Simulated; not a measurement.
# K4F4Ag4Na, LDA: a self-consistent calculation at fixed positions

Program: an electronic-structure code (development build), plane waves with its own PAW datasets. The cell is a crystal's, with a point defect. It was generated, and needn't be a real material.

## Input

Lengths are in Å, energies in eV and positions fractional. Keys for the starting density, mixing and convergence are left out.

```yaml
crystal:
  lattice:
    - [0.10497, 0.084127, 5.759016]
    - [5.405821, -5.254571, 2.898443]
    - [5.195519, 5.149238, -2.707724]
  atoms:
    - { symbol: K, position: [0.733967, 0.192714, 0.215435] }
    - { symbol: K, position: [0.092837, 0.116259, 0.79835] }
    - { symbol: K, position: [0.797694, 0.800481, 0.827521] }
    - { symbol: K, position: [0.366937, 0.819018, 0.180292] }
    - { symbol: F, position: [0.259341, 0.204434, 0.201278] }
    - { symbol: F, position: [0.618423, 0.180519, 0.797074] }
    - { symbol: F, position: [0.270039, 0.808189, 0.830367] }
    - { symbol: F, position: [0.977655, 0.782693, 0.185557] }
    - { symbol: Ag, position: [0.406375, 0.223192, 0.513146] }
    - { symbol: Ag, position: [0.35233, 0.507063, 0.777323] }
    - { symbol: Ag, position: [0.100678, 0.806317, 0.494084] }
    - { symbol: Ag, position: [0.12841, 0.505235, 0.185479] }
    - { symbol: Na, position: [0.961896, 0.429376, 0.496809] }
kpoints:
  mp_grid: { grid: [4, 3, 3], shift: [0.0, 0.5, 0.5] }
magnetization:
  spin_polarized: false
scf:
  occupations: { method: fermi_dirac }
  lower_state_search: "off"
hamiltonian:
  pseudopotentials: { kind: paw }
  xc: lda
basis:
  ecutwfc: 420
```

## Result

- Free energy: -40459.5170 eV per cell, -3112.2705 eV per atom (its zero depends on the PAW datasets)
- Energy extrapolated to zero smearing: -40459.4545 eV per cell
- Valence electrons: 149
- k-points at the start of the run: 19
- Spin: not polarised

Electrons near each atom are the smooth valence density's integral over a sphere (radii in Å: K 1.40, F 0.96, Ag 1.40, Na 1.40). The spheres may overlap, only waves up to 11 Å⁻¹ are summed, and the values aren't ionic charges.

| Atom | Electrons |
|---|---|
| K 1 | 7.82 |
| K 2 | 7.89 |
| K 3 | 7.83 |
| K 4 | 7.87 |
| F 5 | 6.62 |
| F 6 | 6.64 |
| F 7 | 6.66 |
| F 8 | 6.68 |
| Ag 9 | 18.01 |
| Ag 10 | 17.92 |
| Ag 11 | 17.93 |
| Ag 12 | 17.99 |
| Na 13 | 8.42 |

Long-wave Fourier components of the smooth valence density, as its integral over the cell times exp(-iG·r), in electrons:

| h k l | d, Å | Re | Im |
|---|---|---|---|
| 0 1 0 | 7.530 | -10.7 | -0.73 |
| 0 0 1 | 7.375 | -12.5 | 1.29 |
| 0 1 1 | 5.297 | -3.49 | 12.0 |
| 0 1 -1 | 5.242 | -3.01 | 6.69 |
| 1 1 0 | 5.136 | 2.75 | 43.0 |
| 1 0 0 | 5.109 | 11.7 | -45.0 |
| 1 1 -1 | 4.982 | 3.72 | -28.1 |
| 1 0 -1 | 4.981 | -1.71 | 27.9 |
| 0 2 0 | 3.765 | -22.7 | 4.84 |
| 1 1 1 | 3.719 | 2.42 | 10.8 |
| 1 2 0 | 3.707 | 12.7 | 8.65 |
| 1 0 1 | 3.699 | -4.69 | -12.0 |
| 0 0 2 | 3.688 | -22.2 | -4.63 |
| 1 -1 0 | 3.676 | -10.5 | -10.6 |

This state isn't known to be the ground state.
